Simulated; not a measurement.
# Cs2PdC2, r2SCAN50: a self-consistent calculation at fixed positions

Program: an electronic-structure code (development build), plane waves with its own PAW datasets. The cell matches entry 1526416 of the Crystallography Open Database, at 1.003 times its volume per atom.

## Input

Lengths are in Å, energies in eV and positions fractional. Keys for the starting density, mixing and convergence are left out.

```yaml
crystal:
  lattice:
    - [2.814777, 4.875336, 0.0]
    - [-2.814777, 4.875336, 0.0]
    - [0.0, 0.0, 5.303208]
  atoms:
    - { symbol: Cs, position: [0.3333, 0.3334, 0.2736] }
    - { symbol: Cs, position: [0.6667, 0.6666, 0.7264] }
    - { symbol: Pd, position: [0.0, 0.0, 0.0], spin: 1.0 }
    - { symbol: C, position: [0.0, 0.0, 0.3811] }
    - { symbol: C, position: [0.0, 0.0, 0.6189] }
kpoints:
  mp_grid: { grid: [2, 2, 2], shift: [0, 0, 0] }
magnetization:
  spin_polarized: true
scf:
  occupations: { method: methfessel_paxton, width: 0.0543 }
hamiltonian:
  pseudopotentials: { kind: paw }
  xc: r2scan50
basis:
  ecutwfc: 500
```

## Result

The hybrid ran on the mesh above. Its free energy and density were then corrected to a 4×4×4 mesh, by adding the change that an r2SCAN run showed between the two meshes.

- Free energy: -18859.9547 eV per cell, -3771.9909 eV per atom (its zero depends on the PAW datasets)
- Valence electrons: 44
- k-points at the start of the run: 6
- Spin: collinear, with every site's spin moment under 0.01 μB

Electrons near each atom are the smooth valence density's integral over a sphere (radii in Å: Cs 1.40, Pd 1.40, C 1.06). The spheres may overlap, only waves up to 11 Å⁻¹ are summed, and the values aren't ionic charges.

| Atom | Electrons |
|---|---|
| Cs 1 | 6.69 |
| Cs 2 | 6.69 |
| Pd 3 | 17.65 |
| C 4 | 4.27 |
| C 5 | 4.27 |

Long-wave Fourier components of the smooth valence density, as its integral over the cell times exp(-iG·r), in electrons:

| h k l | d, Å | Re | Im |
|---|---|---|---|
| 0 0 1 | 5.303 | 8.78 | 0.00 |
| 0 1 0 | 4.875 | 16.4 | 0.00 |
| 1 0 0 | 4.875 | 16.4 | 0.00 |
| 1 1 0 | 4.875 | 16.4 | 0.00 |
| 0 1 1 | 3.589 | 2.79 | 0.00 |
| 0 1 -1 | 3.589 | 16.8 | 0.00 |
| 1 0 1 | 3.589 | 2.78 | 0.00 |
| 1 0 -1 | 3.589 | 16.8 | 0.00 |
| 1 1 1 | 3.589 | 16.8 | 0.00 |
| 1 1 -1 | 3.589 | 2.78 | 0.00 |
| 1 2 0 | 2.815 | 20.4 | 0.00 |
| 1 -1 0 | 2.815 | 20.4 | 0.00 |
| 2 1 0 | 2.815 | 20.4 | 0.00 |
| 0 0 2 | 2.652 | 6.75 | 0.00 |

This state isn't known to be the ground state.
